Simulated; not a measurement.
# Tb3, PBE: a self-consistent calculation at fixed positions

Program: an electronic-structure code (development build), plane waves with its own PAW datasets. The cell is a crystal's, with a point defect. It was generated, and needn't be a real material.

## Input

Lengths are in Å, energies in eV and positions fractional. Keys for the starting density, mixing and convergence are left out.

```yaml
crystal:
  lattice:
    - [4.614353, -0.003832, 0.017069]
    - [-0.003832, 4.665484, -0.05702]
    - [0.017069, -0.05702, 4.790202]
  atoms:
    - { symbol: Tb, position: [0.999585, 0.498476, 0.50435] }
    - { symbol: Tb, position: [0.503802, 0.99852, 0.506181] }
    - { symbol: Tb, position: [0.506462, 0.494643, 0.999496] }
kpoints:
  mp_grid: { grid: [4, 4, 4], shift: [0.5, 0.5, 0.5] }
magnetization:
  spin_polarized: false
scf:
  occupations: { method: fermi_dirac }
  lower_state_search: "off"
hamiltonian:
  pseudopotentials: { kind: paw }
  xc: pbe
basis:
  ecutwfc: 420
```

## Result

- Free energy: -29814.5799 eV per cell, -9938.1933 eV per atom (its zero depends on the PAW datasets)
- Energy extrapolated to zero smearing: -29813.4255 eV per cell
- Valence electrons: 57
- k-points at the start of the run: 32
- Spin: not polarised

Electrons near each atom are the smooth valence density's integral over a sphere (radii in Å: Tb 1.40). The spheres may overlap, only waves up to 11 Å⁻¹ are summed, and the values aren't ionic charges.

| Atom | Electrons |
|---|---|
| Tb 1 | 16.98 |
| Tb 2 | 16.97 |
| Tb 3 | 16.95 |

Long-wave Fourier components of the smooth valence density, as its integral over the cell times exp(-iG·r), in electrons:

| h k l | d, Å | Re | Im |
|---|---|---|---|
| 0 0 1 | 4.789 | -15.1 | 1.06 |
| 0 1 0 | 4.665 | -15.0 | -0.51 |
| 1 0 0 | 4.614 | -14.9 | 1.01 |
| 0 1 -1 | 3.382 | -12.5 | -0.52 |
| 1 0 1 | 3.335 | -12.4 | -0.02 |
| 1 0 -1 | 3.311 | -12.3 | 0.36 |
| 0 1 1 | 3.302 | -12.3 | -0.32 |
| 1 -1 0 | 3.283 | -12.2 | -0.43 |
| 1 1 0 | 3.278 | -12.2 | -0.06 |
| 1 -1 1 | 2.736 | 32.4 | -1.92 |
| 1 1 -1 | 2.720 | 32.3 | 0.58 |
| 1 1 1 | 2.690 | 32.0 | -0.77 |
| 1 -1 -1 | 2.680 | 31.9 | -0.55 |
| 0 0 2 | 2.394 | 28.8 | -1.22 |

This state isn't known to be the ground state.
